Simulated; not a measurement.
# S4CdAl2, a composed functional: a self-consistent calculation at fixed positions

Program: an electronic-structure code (development build), plane waves with its own PAW datasets. The cell is strained, with displaced atoms. It was generated, and needn't be a real material.

## Input

Lengths are in Å, energies in eV and positions fractional. Keys for the starting density, mixing and convergence are left out.

```yaml
crystal:
  lattice:
    - [-0.078177, 5.446117, -0.031441]
    - [5.443227, -0.078177, -0.097866]
    - [2.773285, 2.713128, -5.18742]
  atoms:
    - { symbol: S, position: [0.3913, 0.382582, 0.739607] }
    - { symbol: S, position: [0.632301, 0.115847, 0.259263] }
    - { symbol: S, position: [0.875353, 0.88123, 0.747076] }
    - { symbol: S, position: [0.137475, 0.641497, 0.247346] }
    - { symbol: Cd, position: [0.471959, 0.480836, 0.011634] }
    - { symbol: Al, position: [0.739334, 0.253014, 0.499081] }
    - { symbol: Al, position: [0.009905, 0.991651, 0.020219] }
kpoints:
  mp_grid: { grid: [2, 2, 2], shift: [0, 0, 0] }
magnetization:
  spin_polarized: false
scf:
  occupations: { method: fermi_dirac }
hamiltonian:
  pseudopotentials: { kind: paw }
  xc: { preset: r2scan0, exx: 0.304 }
basis:
  ecutwfc: 500
```

## Result

The hybrid ran on the mesh above. Its free energy and density were then corrected to a 4×4×4 mesh, by adding the change that an r2SCAN run showed between the two meshes.

- Free energy: -12977.6623 eV per cell, -1853.9518 eV per atom (its zero depends on the PAW datasets)
- Valence electrons: 50
- k-points at the start of the run: 8
- Spin: not polarised

Electrons near each atom are the smooth valence density's integral over a sphere (radii in Å: S 1.32, Cd 1.40, Al 1.40). The spheres may overlap, only waves up to 11 Å⁻¹ are summed, and the values aren't ionic charges.

| Atom | Electrons |
|---|---|
| S 1 | 5.60 |
| S 2 | 5.52 |
| S 3 | 5.44 |
| S 4 | 5.57 |
| Cd 5 | 19.16 |
| Al 6 | 2.32 |
| Al 7 | 2.28 |

Long-wave Fourier components of the smooth valence density, as its integral over the cell times exp(-iG·r), in electrons:

| h k l | d, Å | Re | Im |
|---|---|---|---|
| 0 0 1 | 5.120 | 16.4 | -1.37 |
| 0 1 1 | 4.877 | -15.0 | 0.35 |
| 1 0 1 | 4.832 | -15.2 | -3.66 |
| 1 0 0 | 4.783 | -15.5 | -1.40 |
| 0 1 0 | 4.734 | -14.7 | -2.73 |
| 1 -1 0 | 3.905 | 15.3 | 0.89 |
| 1 1 1 | 3.793 | 14.7 | 2.83 |
| 1 -1 -1 | 3.131 | 14.3 | -9.74 |
| 1 1 2 | 3.098 | 13.8 | -9.39 |
| 1 -1 1 | 3.080 | 14.8 | 10.9 |
| 1 1 0 | 3.000 | 14.7 | 14.6 |
| 0 1 2 | 2.939 | -13.1 | 0.21 |
| 1 0 2 | 2.908 | -13.2 | -0.54 |
| 1 0 -1 | 2.876 | -11.9 | -3.36 |

This state isn't known to be the ground state.
